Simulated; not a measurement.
# Yb2S6La2, a composed functional: a self-consistent calculation at fixed positions

Program: an electronic-structure code (development build), plane waves with its own PAW datasets. The cell is a slab in vacuum. It was generated, and needn't be a real material.

## Input

Lengths are in Å, energies in eV and positions fractional. Keys for the starting density, mixing and convergence are left out.

```yaml
crystal:
  lattice:
    - [3.820015, 0.0, 0.0]
    - [1.896721, 6.14229, 0.0]
    - [0.0, 0.0, 24.57109972]
  atoms:
    - { symbol: Yb, position: [0.983811, 0.984468, 0.56079017], spin: 1.0 }
    - { symbol: Yb, position: [0.997642, 0.014714, 0.3721032], spin: 1.0 }
    - { symbol: S, position: [0.369036, 0.282401, 0.53865731] }
    - { symbol: S, position: [0.641203, 0.718237, 0.34593486] }
    - { symbol: S, position: [0.636968, 0.707924, 0.58163926] }
    - { symbol: S, position: [0.37346, 0.291168, 0.3918319] }
    - { symbol: S, position: [0.090533, 0.830098, 0.46671987] }
    - { symbol: S, position: [0.910594, 0.156557, 0.65406514] }
    - { symbol: La, position: [0.748272, 0.496061, 0.46255991] }
    - { symbol: La, position: [0.244774, 0.480127, 0.65304935] }
kpoints:
  mp_grid: { grid: [5, 3, 1], shift: [0.0, 0.5, 0.0] }
magnetization:
  spin_polarized: true
scf:
  occupations: { method: gaussian, width: 0.1971 }
hamiltonian:
  pseudopotentials: { kind: paw }
  xc: { exchange: b88, correlation: none }
efield:
  axis: 3
  dipole_correction: true
basis:
  ecutwfc: 420
```

## Result

- Free energy: -45155.9707 eV per cell, -4515.5971 eV per atom (its zero depends on the PAW datasets)
- Energy extrapolated to zero smearing: -45155.8641 eV per cell
- Valence electrons: 106
- k-points at the start of the run: 8
- Spin: collinear
- Total spin moment of the cell: about 1.6 μB

Electrons near each atom are the smooth valence density's integral over a sphere (radii in Å: Yb 1.40, S 1.32, La 1.40). The spheres may overlap, only waves up to 11 Å⁻¹ are summed, and the values aren't ionic charges. The spin moments are the program's own, from other spheres that don't overlap.

| Atom | Electrons | Spin moment, μB |
|---|---|---|
| Yb 1 | 22.22 | 0.53 |
| Yb 2 | 22.07 | 0.49 |
| S 3 | 5.44 | 0.03 |
| S 4 | 5.19 | 0.24 |
| S 5 | 5.48 | 0.02 |
| S 6 | 5.45 | 0.07 |
| S 7 | 5.55 | 0.04 |
| S 8 | 5.43 | 0.01 |
| La 9 | 8.22 | 0.01 |
| La 10 | 8.20 | 0.00 |

Long-wave Fourier components of the smooth valence density, as its integral over the cell times exp(-iG·r), in electrons:

| h k l | d, Å | Re | Im |
|---|---|---|---|
| 0 0 1 | 24.571 | -83.4 | -2.60 |
| 0 0 2 | 12.286 | 32.0 | 2.50 |
| 0 0 3 | 8.190 | 13.7 | 2.96 |
| 0 0 4 | 6.143 | -30.1 | -13.7 |
| 0 1 0 | 6.142 | 26.9 | -0.96 |
| 0 1 1 | 5.959 | -19.1 | -9.37 |
| 0 1 -1 | 5.959 | -25.1 | 9.02 |
| 0 1 2 | 5.494 | 8.47 | 10.5 |
| 0 1 -2 | 5.494 | 10.8 | -5.19 |
| 0 0 5 | 4.914 | 19.6 | 24.7 |
| 0 1 3 | 4.914 | 1.16 | 1.83 |
| 0 1 -3 | 4.914 | 9.40 | -10.6 |
| 0 1 4 | 4.343 | -9.32 | -21.1 |
| 0 1 -4 | 4.343 | -22.8 | 28.8 |

This state isn't known to be the ground state.
